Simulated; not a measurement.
# K2Se2Ru2, PBE0: a self-consistent calculation at fixed positions

Program: an electronic-structure code (development build), plane waves with its own PAW datasets. The cell is a known structure type with other elements put in, at an estimated volume. It was generated, and needn't be a real material.

## Input

Lengths are in Å, energies in eV and positions fractional. Keys for the starting density, mixing and convergence are left out.

```yaml
crystal:
  lattice:
    - [3.225218, 4.026159, 0.0]
    - [3.225218, -4.026159, 0.0]
    - [0.0, 0.0, -6.626997]
  atoms:
    - { symbol: K, position: [0.3655, 0.6345, 0.75] }
    - { symbol: K, position: [0.6345, 0.3655, 0.25] }
    - { symbol: Se, position: [0.7847, 0.2153, 0.75] }
    - { symbol: Se, position: [0.2153, 0.7847, 0.25] }
    - { symbol: Ru, position: [0.0, 0.0, 0.0] }
    - { symbol: Ru, position: [0.0, 0.0, 0.5] }
kpoints:
  mp_grid: { grid: [2, 2, 2], shift: [0, 0, 0] }
magnetization:
  spin_polarized: false
scf:
  occupations: { method: fermi_dirac }
hamiltonian:
  pseudopotentials: { kind: paw }
  xc: pbe0
basis:
  ecutwfc: 420
```

## Result

The hybrid ran on the mesh above. Its free energy and density were then corrected to a 4×4×3 mesh, by adding the change that a PBE run showed between the two meshes.

- Free energy: -25776.2656 eV per cell, -4296.0443 eV per atom (its zero depends on the PAW datasets)
- Valence electrons: 82
- k-points at the start of the run: 6
- Spin: not polarised

Electrons near each atom are the smooth valence density's integral over a sphere (radii in Å: K 1.40, Se 1.40, Ru 1.40). The spheres may overlap, only waves up to 11 Å⁻¹ are summed, and the values aren't ionic charges.

| Atom | Electrons |
|---|---|
| K 1 | 7.84 |
| K 2 | 7.84 |
| Se 3 | 15.16 |
| Se 4 | 15.16 |
| Ru 5 | 14.91 |
| Ru 6 | 14.91 |

Long-wave Fourier components of the smooth valence density, as its integral over the cell times exp(-iG·r), in electrons:

| h k l | d, Å | Re | Im |
|---|---|---|---|
| 0 1 0 | 5.034 | 23.1 | 0.00 |
| 1 0 0 | 5.034 | 23.1 | 0.00 |
| 1 -1 0 | 4.026 | -0.88 | 0.00 |
| 0 1 1 | 4.009 | 15.4 | 0.00 |
| 0 1 -1 | 4.009 | -15.4 | 0.00 |
| 1 0 1 | 4.009 | -15.4 | 0.00 |
| 1 0 -1 | 4.009 | 15.4 | 0.00 |
| 1 -1 1 | 3.441 | -21.0 | 0.00 |
| 1 -1 -1 | 3.441 | 21.0 | 0.00 |
| 0 0 2 | 3.313 | -13.0 | 0.00 |
| 1 1 0 | 3.225 | 53.9 | 0.00 |
| 0 1 2 | 2.768 | 19.8 | 0.00 |
| 0 1 -2 | 2.768 | 19.8 | 0.00 |
| 1 0 2 | 2.768 | 19.8 | 0.00 |

This state isn't known to be the ground state.
